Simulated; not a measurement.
# Ni2CeSi2, a composed functional: a self-consistent calculation at fixed positions

Program: an electronic-structure code (development build), plane waves with its own PAW datasets. The cell is a known structure type with other elements put in, at an estimated volume. It was generated, and needn't be a real material.

## Input

Lengths are in Å, energies in eV and positions fractional. Keys for the starting density, mixing and convergence are left out.

```yaml
crystal:
  lattice:
    - [0.0, 4.046781, 0.0]
    - [4.046781, 0.0, 0.0]
    - [2.02339, 2.02339, -4.876994]
  atoms:
    - { symbol: Ni, position: [0.75, 0.25, 0.5] }
    - { symbol: Ni, position: [0.25, 0.75, 0.5] }
    - { symbol: Ce, position: [0.0, 0.0, 0.0] }
    - { symbol: Si, position: [0.372, 0.372, 0.256] }
    - { symbol: Si, position: [0.628, 0.628, 0.744] }
kpoints:
  mp_grid: { grid: [3, 3, 2], shift: [0, 0, 0] }
magnetization:
  spin_polarized: false
scf:
  occupations: { method: fermi_dirac }
hamiltonian:
  pseudopotentials: { kind: paw }
  xc:
    exchange: pbe
    correlation: pbe
    exx: { coeff: 0.216, omega: 0.112 }
basis:
  ecutwfc: 420
```

## Result

The hybrid ran on the mesh above. Its free energy and density were then corrected to a 5×5×4 mesh, by adding the change that a PBE run showed between the two meshes.

- Free energy: -19530.4266 eV per cell, -3906.0853 eV per atom (its zero depends on the PAW datasets)
- Valence electrons: 56
- k-points at the start of the run: 8
- Spin: not polarised

Electrons near each atom are the smooth valence density's integral over a sphere (radii in Å: Ni 1.38, Ce 1.40, Si 1.40). The spheres may overlap, only waves up to 11 Å⁻¹ are summed, and the values aren't ionic charges.

| Atom | Electrons |
|---|---|
| Ni 1 | 17.90 |
| Ni 2 | 17.90 |
| Ce 3 | 9.19 |
| Si 4 | 3.58 |
| Si 5 | 3.58 |

Long-wave Fourier components of the smooth valence density, as its integral over the cell times exp(-iG·r), in electrons:

| h k l | d, Å | Re | Im |
|---|---|---|---|
| 0 0 1 | 4.877 | -24.3 | 0.00 |
| 0 1 0 | 3.738 | 3.68 | 0.00 |
| 0 1 1 | 3.738 | 3.68 | 0.00 |
| 1 0 0 | 3.738 | 3.68 | 0.00 |
| 1 0 1 | 3.738 | 3.68 | 0.00 |
| 1 -1 0 | 2.861 | -20.9 | 0.00 |
| 1 1 1 | 2.861 | -20.9 | 0.00 |
| 0 1 2 | 2.535 | 3.91 | 0.00 |
| 0 1 -1 | 2.535 | 3.91 | 0.00 |
| 1 0 2 | 2.535 | 3.91 | 0.00 |
| 1 0 -1 | 2.535 | 3.91 | 0.00 |
| 1 1 2 | 2.468 | 27.3 | 0.00 |
| 1 -1 1 | 2.468 | 27.3 | 0.00 |
| 1 -1 -1 | 2.468 | 27.3 | 0.00 |

This state isn't known to be the ground state.
